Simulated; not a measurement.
# Au2OsSc6, a composed functional: a self-consistent calculation at fixed positions

Program: an electronic-structure code (development build), plane waves with its own PAW datasets. The cell is a known structure type with other elements put in, at an estimated volume. It was generated, and needn't be a real material.

## Input

Lengths are in Å, energies in eV and positions fractional. Keys for the starting density, mixing and convergence are left out.

```yaml
crystal:
  lattice:
    - [7.19244669, 0.0, 0.0]
    - [-3.59622384, 6.22884599, 0.0]
    - [0.0, 0.0, 3.64384614]
  atoms:
    - { symbol: Au, position: [0.3333, 0.6667, 0.0] }
    - { symbol: Au, position: [0.6667, 0.3333, 0.0] }
    - { symbol: Os, position: [0.0, 0.0, 0.5] }
    - { symbol: Sc, position: [0.6126, 0.0, 0.5] }
    - { symbol: Sc, position: [0.3874, 0.3874, 0.5] }
    - { symbol: Sc, position: [0.0, 0.6126, 0.5] }
    - { symbol: Sc, position: [0.2386, 0.0, 0.0] }
    - { symbol: Sc, position: [0.7614, 0.7614, 0.0] }
    - { symbol: Sc, position: [0.0, 0.2386, 0.0] }
kpoints:
  mp_grid: { grid: [3, 3, 5], shift: [0.0, 0.0, 0.5] }
magnetization:
  spin_polarized: false
scf:
  occupations: { method: fermi_dirac }
  lower_state_search: "off"
hamiltonian:
  pseudopotentials: { kind: paw }
  xc:
    exchange: { pbe: { weight: 1.0, kappa: 0.615, mu: 0.1664 } }
    correlation: lyp
basis:
  ecutwfc: 420
```

## Result

- Free energy: -50096.4753 eV per cell, -5566.2750 eV per atom (its zero depends on the PAW datasets)
- Energy extrapolated to zero smearing: -50096.2527 eV per cell
- Valence electrons: 120
- k-points at the start of the run: 12
- Spin: not polarised

Electrons near each atom are the smooth valence density's integral over a sphere (radii in Å: Au 1.40, Os 1.40, Sc 1.40). The spheres may overlap, only waves up to 11 Å⁻¹ are summed, and the values aren't ionic charges.

| Atom | Electrons |
|---|---|
| Au 1 | 18.09 |
| Au 2 | 18.09 |
| Os 3 | 15.44 |
| Sc 4 | 9.69 |
| Sc 5 | 9.69 |
| Sc 6 | 9.69 |
| Sc 7 | 10.07 |
| Sc 8 | 10.07 |
| Sc 9 | 10.07 |

Long-wave Fourier components of the smooth valence density, as its integral over the cell times exp(-iG·r), in electrons:

| h k l | d, Å | Re | Im |
|---|---|---|---|
| 0 1 0 | 6.229 | 3.05 | 0.00 |
| 1 0 0 | 6.229 | 3.05 | 0.00 |
| 1 -1 0 | 6.229 | 3.03 | 0.00 |
| 0 0 1 | 3.644 | 16.5 | 0.00 |
| 1 1 0 | 3.596 | 21.6 | 3.19 |
| 1 -2 0 | 3.596 | 21.6 | 3.19 |
| 2 -1 0 | 3.596 | 21.6 | -3.19 |
| 0 1 1 | 3.145 | -10.8 | 0.00 |
| 0 1 -1 | 3.145 | -10.8 | 0.00 |
| 1 0 1 | 3.145 | -10.8 | 0.00 |
| 1 0 -1 | 3.145 | -10.8 | 0.00 |
| 1 -1 1 | 3.145 | -10.8 | 0.00 |
| 1 -1 -1 | 3.145 | -10.8 | 0.00 |
| 0 2 0 | 3.114 | -0.48 | 0.00 |

This state isn't known to be the ground state.
